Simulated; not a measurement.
# Si4N6Na2, r2SCAN: a self-consistent calculation at fixed positions

Program: an electronic-structure code (development build), plane waves with its own PAW datasets. The cell is a slab in vacuum. It was generated, and needn't be a real material.

## Input

Lengths are in Å, energies in eV and positions fractional. Keys for the starting density, mixing and convergence are left out.

```yaml
crystal:
  lattice:
    - [4.822833, 0.0, 0.0]
    - [0.030063, -5.387875, 0.0]
    - [0.0, 0.0, 17.480943]
  atoms:
    - { symbol: Si, position: [0.00065, 0.573328, 0.140402] }
    - { symbol: Si, position: [0.51116, 0.902641, 0.121947] }
    - { symbol: Si, position: [0.9816, 0.070966, 0.041776] }
    - { symbol: Si, position: [0.489271, 0.407078, 0.216797] }
    - { symbol: "N", position: [0.63439, 0.640449, 0.158595] }
    - { symbol: "N", position: [0.121727, 0.825947, 0.110346] }
    - { symbol: "N", position: [0.599409, 0.962452, 0.033851] }
    - { symbol: "N", position: [0.103121, 0.469417, 0.233079] }
    - { symbol: "N", position: [0.510675, 0.133325, 0.186073] }
    - { symbol: "N", position: [0.030522, 0.325128, 0.078547] }
    - { symbol: Na, position: [0.998729, 0.066634, 0.221983] }
    - { symbol: Na, position: [0.52008, 0.407241, 0.046674] }
kpoints:
  mp_grid: { grid: [4, 4, 1], shift: [0.5, 0.0, 0.0] }
magnetization:
  spin_polarized: false
scf:
  occupations: { method: fermi_dirac }
  lower_state_search: "off"
hamiltonian:
  pseudopotentials: { kind: paw }
  xc: r2scan
basis:
  ecutwfc: 500
```

## Result

- Free energy: -7846.9432 eV per cell, -653.9119 eV per atom (its zero depends on the PAW datasets)
- Energy extrapolated to zero smearing: -7846.9392 eV per cell
- Valence electrons: 64
- k-points at the start of the run: 8
- Spin: not polarised

Electrons near each atom are the smooth valence density's integral over a sphere (radii in Å: Si 1.40, N 1.02, Na 1.40). The spheres may overlap, only waves up to 11 Å⁻¹ are summed, and the values aren't ionic charges.

| Atom | Electrons |
|---|---|
| Si 1 | 5.92 |
| Si 2 | 6.01 |
| Si 3 | 4.75 |
| Si 4 | 4.93 |
| N 5 | 5.35 |
| N 6 | 5.29 |
| N 7 | 5.02 |
| N 8 | 4.90 |
| N 9 | 5.30 |
| N 10 | 5.29 |
| Na 11 | 8.45 |
| Na 12 | 8.41 |

Long-wave Fourier components of the smooth valence density, as its integral over the cell times exp(-iG·r), in electrons:

| h k l | d, Å | Re | Im |
|---|---|---|---|
| 0 0 1 | 17.481 | 38.0 | -41.9 |
| 0 0 2 | 8.741 | -3.72 | -37.2 |
| 0 0 3 | 5.827 | -11.3 | -8.40 |
| 0 1 0 | 5.388 | 0.78 | -7.18 |
| 0 1 1 | 5.149 | -4.34 | -3.95 |
| 0 1 -1 | 5.149 | 4.45 | -2.57 |
| 1 0 0 | 4.823 | 0.18 | 0.84 |
| 1 0 1 | 4.649 | -5.99 | -2.04 |
| 1 0 -1 | 4.649 | -3.63 | 6.82 |
| 0 1 2 | 4.587 | -2.53 | 1.00 |
| 0 1 -2 | 4.587 | -0.87 | 0.58 |
| 0 0 4 | 4.370 | 5.22 | -1.17 |
| 1 0 2 | 4.223 | -9.18 | 4.74 |
| 1 0 -2 | 4.223 | -10.7 | 2.28 |

This state isn't known to be the ground state.
